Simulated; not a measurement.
# MnAs2F6, PBE +U: a self-consistent calculation at fixed positions

Program: an electronic-structure code (development build), plane waves with its own PAW datasets. The cell is a known structure type with other elements put in, then strained and with its atoms displaced. It was generated, and needn't be a real material.

## Input

Lengths are in Å, energies in eV and positions fractional. Keys for the starting density, mixing and convergence are left out.

```yaml
crystal:
  lattice:
    - [5.247124, -0.147115, 0.038768]
    - [-2.750962, 4.629132, -0.148749]
    - [0.034719, -0.133778, 4.455548]
  atoms:
    - { symbol: Mn, position: [0.006117, 0.008739, 0.006689] }
    - { symbol: As, position: [0.334644, 0.669541, 0.494164] }
    - { symbol: As, position: [0.658434, 0.323432, 0.496432] }
    - { symbol: F, position: [0.355758, 0.002795, 0.269836] }
    - { symbol: F, position: [0.992637, 0.351996, 0.267429] }
    - { symbol: F, position: [0.645001, 0.63684, 0.267804] }
    - { symbol: F, position: [0.007729, 0.634445, 0.740191] }
    - { symbol: F, position: [0.637486, 0.998575, 0.725041] }
    - { symbol: F, position: [0.353903, 0.35042, 0.733203] }
kpoints:
  mp_grid: { grid: [4, 4, 4], shift: [0.5, 0.5, 0.0] }
magnetization:
  spin_polarized: true
scf:
  occupations: { method: fermi_dirac }
hamiltonian:
  pseudopotentials: { kind: paw }
  xc: pbe
  hubbard:
    projectors: all-electron-ortho-atomic
    sites:
      - { species: Mn, l: d, u_eff: 4.72 }
      - { species: F, l: p, u_eff: 0.0 }
    v: [{ species: [Mn, F], l: [d, p], v: 1.13, r_cut: 2.592 }]
basis:
  ecutwfc: 420
```

## Result

- Free energy: -18452.3337 eV per cell, -2050.2593 eV per atom (its zero depends on the PAW datasets)
- Energy extrapolated to zero smearing: -18452.2914 eV per cell
- Valence electrons: 87
- k-points at the start of the run: 32
- Spin: collinear
- Total spin moment of the cell: about 5.0 μB

Electrons near each atom are the smooth valence density's integral over a sphere (radii in Å: Mn 1.40, As 1.40, F 0.96). The spheres may overlap, only waves up to 11 Å⁻¹ are summed, and the values aren't ionic charges. The spin moments are the program's own, from other spheres that don't overlap.

| Atom | Electrons | Spin moment, μB |
|---|---|---|
| Mn 1 | 13.84 | 4.25 |
| As 2 | 14.77 | -0.02 |
| As 3 | 14.82 | -0.01 |
| F 4 | 6.80 | 0.02 |
| F 5 | 6.81 | 0.03 |
| F 6 | 6.75 | 0.02 |
| F 7 | 6.78 | 0.02 |
| F 8 | 6.79 | 0.02 |
| F 9 | 6.75 | 0.02 |

Long-wave Fourier components of the smooth valence density, as its integral over the cell times exp(-iG·r), in electrons:

| h k l | d, Å | Re | Im |
|---|---|---|---|
| 1 -1 0 | 4.653 | -3.68 | -0.06 |
| 0 1 0 | 4.544 | -2.24 | -1.59 |
| 0 0 1 | 4.450 | -15.9 | -1.20 |
| 1 0 0 | 4.435 | -3.56 | -0.97 |
| 1 -1 1 | 3.284 | 21.4 | -0.84 |
| 0 1 -1 | 3.275 | 20.1 | 0.10 |
| 1 0 -1 | 3.169 | 21.4 | -0.08 |
| 1 -1 -1 | 3.152 | 21.7 | 0.56 |
| 1 0 1 | 3.114 | 22.5 | -0.56 |
| 0 1 1 | 3.091 | 19.7 | -0.38 |
| 1 -2 0 | 2.688 | 13.9 | 0.73 |
| 2 -1 0 | 2.620 | 12.6 | 0.57 |
| 1 1 0 | 2.562 | 12.6 | -0.56 |
| 1 -2 1 | 2.362 | -29.8 | 1.36 |

This state isn't known to be the ground state.
